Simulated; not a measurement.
# B2Sn5Rh6, r2SCAN: a self-consistent calculation at fixed positions

Program: an electronic-structure code (development build), plane waves with its own PAW datasets. The cell is a slab in vacuum. It was generated, and needn't be a real material.

## Input

Lengths are in Å, energies in eV and positions fractional. Keys for the starting density, mixing and convergence are left out.

```yaml
crystal:
  lattice:
    - [6.619918, 0.0, 0.0]
    - [-0.004663, -5.59552, 0.0]
    - [0.0, 0.0, 18.580904]
  atoms:
    - { symbol: B, position: [0.240007, 0.494684, 0.154868] }
    - { symbol: Sn, position: [0.048123, 0.997336, 0.032655] }
    - { symbol: Sn, position: [0.057366, 0.005529, 0.282692] }
    - { symbol: Sn, position: [0.651267, 0.007527, 0.154375] }
    - { symbol: B, position: [0.252998, 0.995459, 0.157207] }
    - { symbol: Sn, position: [0.756052, 0.510245, 0.258344] }
    - { symbol: Sn, position: [0.759522, 0.515667, 0.05482] }
    - { symbol: Rh, position: [0.379896, 0.248167, 0.079473] }
    - { symbol: Rh, position: [0.992129, 0.748037, 0.155597] }
    - { symbol: Rh, position: [0.377436, 0.25608, 0.233574] }
    - { symbol: Rh, position: [0.366495, 0.737934, 0.074433] }
    - { symbol: Rh, position: [0.985795, 0.256479, 0.15479] }
    - { symbol: Rh, position: [0.380469, 0.743337, 0.235588] }
kpoints:
  mp_grid: { grid: [3, 3, 1], shift: [0.5, 0.0, 0.0] }
magnetization:
  spin_polarized: false
scf:
  occupations: { method: cold, width: 0.095 }
  lower_state_search: "off"
hamiltonian:
  pseudopotentials: { kind: paw }
  xc: r2scan
basis:
  ecutwfc: 500
```

## Result

- Free energy: -68997.5221 eV per cell, -5307.5017 eV per atom (its zero depends on the PAW datasets)
- Energy extrapolated to zero smearing: -68997.5176 eV per cell
- Valence electrons: 178
- k-points at the start of the run: 5
- Spin: not polarised

Electrons near each atom are the smooth valence density's integral over a sphere (radii in Å: B 1.15, Sn 1.40, Rh 1.40). The spheres may overlap, only waves up to 11 Å⁻¹ are summed, and the values aren't ionic charges.

| Atom | Electrons |
|---|---|
| B 1 | 3.00 |
| Sn 2 | 12.25 |
| Sn 3 | 12.21 |
| Sn 4 | 12.37 |
| B 5 | 3.01 |
| Sn 6 | 12.13 |
| Sn 7 | 12.14 |
| Rh 8 | 16.39 |
| Rh 9 | 16.57 |
| Rh 10 | 16.38 |
| Rh 11 | 16.33 |
| Rh 12 | 16.54 |
| Rh 13 | 16.33 |

Long-wave Fourier components of the smooth valence density, as its integral over the cell times exp(-iG·r), in electrons:

| h k l | d, Å | Re | Im |
|---|---|---|---|
| 0 0 1 | 18.581 | 85.7 | -128 |
| 0 0 2 | 9.290 | -35.0 | -86.8 |
| 1 0 0 | 6.620 | 4.17 | -19.6 |
| 1 0 1 | 6.236 | -12.2 | -10.9 |
| 1 0 -1 | 6.236 | 15.8 | -7.55 |
| 0 0 3 | 6.194 | -26.4 | -6.86 |
| 0 1 0 | 5.596 | 8.80 | 1.10 |
| 1 0 2 | 5.391 | -7.33 | 3.00 |
| 1 0 -2 | 5.391 | 9.48 | 4.12 |
| 0 1 1 | 5.358 | 3.75 | -4.60 |
| 0 1 -1 | 5.358 | 3.84 | 6.44 |
| 0 1 2 | 4.793 | -1.29 | -1.39 |
| 0 1 -2 | 4.793 | -0.11 | 4.08 |
| 0 0 4 | 4.645 | 11.9 | -14.5 |

This state isn't known to be the ground state.
